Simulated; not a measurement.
# SmNi5, PBE +U: a self-consistent calculation at fixed positions

Program: an electronic-structure code (development build), plane waves with its own PAW datasets. The cell matches entry 1538971 of the Crystallography Open Database, at 0.969 times its volume per atom.

## Input

Lengths are in Å, energies in eV and positions fractional. Keys for the starting density, mixing and convergence are left out.

```yaml
crystal:
  lattice:
    - [4.87374037, 0.0, 0.0]
    - [-2.43687018, 4.22078184, 0.0]
    - [0.0, 0.0, 3.93777643]
  atoms:
    - { symbol: Sm, position: [0.0, 0.0, 0.0], spin: 5.0 }
    - { symbol: Ni, position: [0.3333, 0.6667, 0.0], spin: 2.0 }
    - { symbol: Ni, position: [0.6666, 0.3333, 0.0], spin: 2.0 }
    - { symbol: Ni, position: [0.5, 0.0, 0.5], spin: 2.0 }
    - { symbol: Ni, position: [0.5, 0.5, 0.5], spin: 2.0 }
    - { symbol: Ni, position: [0.0, 0.5, 0.5], spin: 2.0 }
kpoints:
  mp_grid: { grid: [4, 4, 5], shift: [0.0, 0.0, 0.5] }
magnetization:
  spin_polarized: true
scf:
  occupations: { method: cold, width: 0.0889 }
hamiltonian:
  pseudopotentials: { kind: paw }
  xc: pbe
  hubbard:
    projectors: atomic
    sites: [{ species: Ni, l: d, u: 7.0, j: 0.53 }]
basis:
  ecutwfc: 420
```

## Result

- Free energy: -37432.8910 eV per cell, -6238.8152 eV per atom (its zero depends on the PAW datasets)
- Energy extrapolated to zero smearing: -37432.8834 eV per cell
- Valence electrons: 106
- k-points at the start of the run: 42 (the crystal's symmetry wasn't imposed)
- Spin: collinear
- Total spin moment of the cell: about 8.7 μB

Electrons near each atom are the smooth valence density's integral over a sphere (radii in Å: Sm 1.40, Ni 1.38). The spheres may overlap, only waves up to 11 Å⁻¹ are summed, and the values aren't ionic charges. The spin moments are the program's own, from other spheres that don't overlap.

| Atom | Electrons | Spin moment, μB |
|---|---|---|
| Sm 1 | 13.86 | 5.44 |
| Ni 2 | 18.11 | 0.04 |
| Ni 3 | 18.11 | 0.04 |
| Ni 4 | 17.90 | 0.95 |
| Ni 5 | 17.90 | 0.94 |
| Ni 6 | 17.90 | 0.95 |

Long-wave Fourier components of the smooth valence density, as its integral over the cell times exp(-iG·r), in electrons:

| h k l | d, Å | Re | Im |
|---|---|---|---|
| 1 0 0 | 4.221 | -19.7 | 0.00 |
| 1 -1 0 | 4.221 | -19.7 | 0.00 |
| 0 1 0 | 4.221 | -19.7 | 0.00 |
| 0 0 1 | 3.938 | -3.97 | 0.00 |
| 1 0 1 | 2.879 | 8.23 | 0.00 |
| 1 0 -1 | 2.879 | 8.30 | 0.00 |
| 1 -1 1 | 2.879 | 8.17 | 0.00 |
| 1 -1 -1 | 2.879 | 8.38 | 0.00 |
| 0 1 1 | 2.879 | 8.31 | 0.00 |
| 0 1 -1 | 2.879 | 8.24 | 0.00 |
| 2 -1 0 | 2.437 | 19.2 | 0.02 |
| 1 1 0 | 2.437 | 19.3 | 0.01 |
| 1 -2 0 | 2.437 | 19.2 | 0.01 |
| 2 0 0 | 2.110 | 27.2 | -0.01 |

A later search on this cell and these settings reached a state 13 meV per atom lower, so the state above isn't the ground state. An open f shell has many self-consistent states, and a run often ends in a higher one.
